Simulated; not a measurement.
# Si2LuPt2, r2SCAN: a self-consistent calculation at fixed positions

Program: an electronic-structure code (development build), plane waves with its own PAW datasets. The cell is strained, with displaced atoms. It was generated, and needn't be a real material.

## Input

Lengths are in Å, energies in eV and positions fractional. Keys for the starting density, mixing and convergence are left out.

```yaml
crystal:
  lattice:
    - [0.045978, 4.115988, -0.056913]
    - [4.209388, 0.045978, 0.079954]
    - [2.030662, 2.150045, -4.987753]
  atoms:
    - { symbol: Si, position: [0.377858, 0.376255, 0.22966] }
    - { symbol: Si, position: [0.637662, 0.633428, 0.754577] }
    - { symbol: Lu, position: [0.015287, 0.999161, 0.978846] }
    - { symbol: Pt, position: [0.780517, 0.254795, 0.497223] }
    - { symbol: Pt, position: [0.230785, 0.744633, 0.482221] }
kpoints:
  mp_grid: { grid: [5, 5, 4], shift: [0.5, 0.0, 0.5] }
magnetization:
  spin_polarized: false
scf:
  occupations: { method: cold, width: 0.0633 }
  lower_state_search: "off"
hamiltonian:
  pseudopotentials: { kind: paw }
  xc: r2scan
basis:
  ecutwfc: 500
```

## Result

- Free energy: -41100.0746 eV per cell, -8220.0149 eV per atom (its zero depends on the PAW datasets)
- Energy extrapolated to zero smearing: -41100.0748 eV per cell
- Valence electrons: 69
- k-points at the start of the run: 50
- Spin: not polarised

Electrons near each atom are the smooth valence density's integral over a sphere (radii in Å: Si 1.40, Lu 1.40, Pt 1.40). The spheres may overlap, only waves up to 11 Å⁻¹ are summed, and the values aren't ionic charges.

| Atom | Electrons |
|---|---|
| Si 1 | 3.88 |
| Si 2 | 3.87 |
| Lu 3 | 22.74 |
| Pt 4 | 17.30 |
| Pt 5 | 17.31 |

Long-wave Fourier components of the smooth valence density, as its integral over the cell times exp(-iG·r), in electrons:

| h k l | d, Å | Re | Im |
|---|---|---|---|
| 0 0 1 | 4.995 | -8.13 | 0.93 |
| 0 1 0 | 3.932 | 16.1 | 0.19 |
| 1 0 1 | 3.842 | 11.1 | 0.56 |
| 0 1 1 | 3.824 | 18.4 | 2.76 |
| 1 0 0 | 3.767 | 20.7 | -1.87 |
| 1 1 1 | 2.975 | -1.93 | 0.00 |
| 1 -1 0 | 2.908 | -2.39 | -0.95 |
| 0 1 -1 | 2.662 | 16.4 | -2.08 |
| 1 0 2 | 2.625 | 20.9 | 3.13 |
| 1 -1 1 | 2.566 | 33.7 | 0.98 |
| 1 1 0 | 2.564 | 33.5 | -2.00 |
| 0 1 2 | 2.563 | 13.2 | 3.89 |
| 1 0 -1 | 2.553 | 13.8 | -3.38 |
| 1 1 2 | 2.548 | 32.9 | 4.37 |

This state isn't known to be the ground state.
